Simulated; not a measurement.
# BaNiY2O5, LDA: a self-consistent calculation at fixed positions

Program: an electronic-structure code (development build), plane waves with its own PAW datasets. The cell matches entry 2002505 of the Crystallography Open Database, at 1.027 times its volume per atom.

## Input

Lengths are in Å, energies in eV and positions fractional. Keys for the starting density, mixing and convergence are left out.

```yaml
crystal:
  lattice:
    - [0.0, 5.815278, 0.0]
    - [3.79492, 0.0, 0.0]
    - [1.89746, 2.907639, -5.709381]
  atoms:
    - { symbol: Ba, position: [0.0, 0.0, 0.0] }
    - { symbol: Ni, position: [0.5, 0.5, 0.0] }
    - { symbol: "Y", position: [0.7025, 0.2025, 0.595] }
    - { symbol: "Y", position: [0.2975, 0.7975, 0.405] }
    - { symbol: O, position: [0.111, 0.3512, 0.2976] }
    - { symbol: O, position: [0.5914, 0.3512, 0.2976] }
    - { symbol: O, position: [0.889, 0.6488, 0.7024] }
    - { symbol: O, position: [0.4086, 0.6488, 0.7024] }
    - { symbol: O, position: [0.5, 0.0, 0.0] }
kpoints:
  mp_grid: { grid: [4, 5, 3], shift: [0.0, 0.0, 0.5] }
magnetization:
  spin_polarized: false
scf:
  occupations: { method: fermi_dirac, width: 0.0702 }
  lower_state_search: "off"
hamiltonian:
  pseudopotentials: { kind: paw }
  xc: lda
basis:
  ecutwfc: 420
```

## Result

- Free energy: -21832.5747 eV per cell, -2425.8416 eV per atom (its zero depends on the PAW datasets)
- Energy extrapolated to zero smearing: -21832.5224 eV per cell
- Valence electrons: 80
- k-points at the start of the run: 31
- Spin: not polarised

Electrons near each atom are the smooth valence density's integral over a sphere (radii in Å: Ba 1.40, Ni 1.38, Y 1.40, O 0.95). The spheres may overlap, only waves up to 11 Å⁻¹ are summed, and the values aren't ionic charges.

| Atom | Electrons |
|---|---|
| Ba 1 | 7.34 |
| Ni 2 | 18.01 |
| Y 3 | 9.00 |
| Y 4 | 9.00 |
| O 5 | 5.61 |
| O 6 | 5.61 |
| O 7 | 5.61 |
| O 8 | 5.61 |
| O 9 | 5.72 |

Long-wave Fourier components of the smooth valence density, as its integral over the cell times exp(-iG·r), in electrons:

| h k l | d, Å | Re | Im |
|---|---|---|---|
| 0 0 1 | 5.709 | 8.37 | 0.00 |
| 1 0 0 | 5.182 | -20.7 | 0.00 |
| 1 0 1 | 5.182 | -20.7 | 0.00 |
| 0 1 0 | 3.601 | -13.2 | 0.00 |
| 0 1 1 | 3.601 | -13.2 | 0.00 |
| 1 0 2 | 3.185 | -4.83 | 0.00 |
| 1 0 -1 | 3.185 | -4.83 | 0.00 |
| 1 1 1 | 3.178 | 2.79 | 0.00 |
| 1 -1 0 | 3.178 | 2.79 | 0.00 |
| 2 0 1 | 2.908 | 13.4 | 0.00 |
| 0 0 2 | 2.855 | 9.92 | 0.00 |
| 1 1 0 | 2.777 | 19.4 | 0.00 |
| 1 1 2 | 2.777 | 19.4 | 0.00 |
| 1 -1 1 | 2.777 | 19.4 | 0.00 |

This state isn't known to be the ground state.
